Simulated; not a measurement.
# U4Se4Sb4, PBE: a self-consistent calculation at fixed positions

Program: an electronic-structure code (development build), plane waves with its own PAW datasets. The cell matches entry 9008343 of the Crystallography Open Database, at 1.015 times its volume per atom.

## Input

Lengths are in Å, energies in eV and positions fractional. Keys for the starting density, mixing and convergence are left out.

```yaml
crystal:
  lattice:
    - [4.19437324, 4.19437324, 0.0]
    - [0.0, 4.19437324, 8.72546229]
    - [4.19437324, 0.0, 8.72546229]
  atoms:
    - { symbol: U, position: [0.0, 0.0, 0.0] }
    - { symbol: U, position: [0.5, 0.5, 0.5] }
    - { symbol: U, position: [0.0, 0.5, 0.5] }
    - { symbol: U, position: [0.5, 0.0, 0.0] }
    - { symbol: Se, position: [0.43425, 0.56575, 0.06575] }
    - { symbol: Se, position: [0.93425, 0.06575, 0.56575] }
    - { symbol: Se, position: [0.06575, 0.43425, 0.93425] }
    - { symbol: Se, position: [0.56575, 0.93425, 0.43425] }
    - { symbol: Sb, position: [0.10575, 0.89425, 0.39425] }
    - { symbol: Sb, position: [0.60575, 0.39425, 0.89425] }
    - { symbol: Sb, position: [0.39425, 0.10575, 0.60575] }
    - { symbol: Sb, position: [0.89425, 0.60575, 0.10575] }
kpoints:
  mp_grid: { grid: [3, 3, 3], shift: [0.0, 0.0, 0.0] }
magnetization:
  spin_polarized: true
scf:
  occupations: { method: fermi_dirac }
hamiltonian:
  pseudopotentials: { kind: paw }
  xc: pbe
basis:
  ecutwfc: 420
```

## Result

- Free energy: -104173.3086 eV per cell, -8681.1091 eV per atom (its zero depends on the PAW datasets)
- Energy extrapolated to zero smearing: -104172.9527 eV per cell
- Valence electrons: 180
- k-points at the start of the run: 6
- Spin: collinear
- Total spin moment of the cell: about 10.8 μB

Electrons near each atom are the smooth valence density's integral over a sphere (radii in Å: U 1.40, Se 1.40, Sb 1.40). The spheres may overlap, only waves up to 11 Å⁻¹ are summed, and the values aren't ionic charges. The spin moments are the program's own, from other spheres that don't overlap.

| Atom | Electrons | Spin moment, μB |
|---|---|---|
| U 1 | 11.22 | 2.13 |
| U 2 | 11.22 | 2.13 |
| U 3 | 11.22 | 2.13 |
| U 4 | 11.22 | 2.13 |
| Se 5 | 14.81 | 0.07 |
| Se 6 | 14.81 | 0.07 |
| Se 7 | 14.81 | 0.07 |
| Se 8 | 14.81 | 0.07 |
| Sb 9 | 13.03 | -0.03 |
| Sb 10 | 13.03 | -0.03 |
| Sb 11 | 13.03 | -0.03 |
| Sb 12 | 13.03 | -0.03 |

Long-wave Fourier components of the smooth valence density, as the integral over the cell of the density times exp(-iG·r), in electrons:

| h k l | d, Å | Re | Im |
|---|---|---|---|
| 0 1 1 | 8.726 | -4.85 | 0.00 |
| 0 2 2 | 4.363 | -8.90 | 0.00 |
| 1 2 1 | 3.780 | 0.00 | -4.26 |
| 1 0 -1 | 3.780 | 0.00 | 4.26 |
| 1 1 2 | 3.780 | 0.00 | 4.26 |
| 1 -1 0 | 3.780 | 0.00 | -4.26 |
| 1 -2 -1 | 3.024 | 0.00 | -27.1 |
| 1 2 3 | 3.024 | 0.00 | 27.1 |
| 1 3 2 | 3.024 | 0.00 | -27.1 |
| 1 -1 -2 | 3.024 | 0.00 | 27.1 |
| 0 1 -1 | 2.966 | -57.1 | 0.00 |
| 2 1 1 | 2.966 | -57.1 | 0.00 |
| 0 3 3 | 2.909 | 77.7 | 0.00 |
| 0 0 2 | 2.808 | 55.2 | 0.00 |

This state isn't known to be the ground state. An open f shell has many self-consistent states, and a run often ends in a higher one.
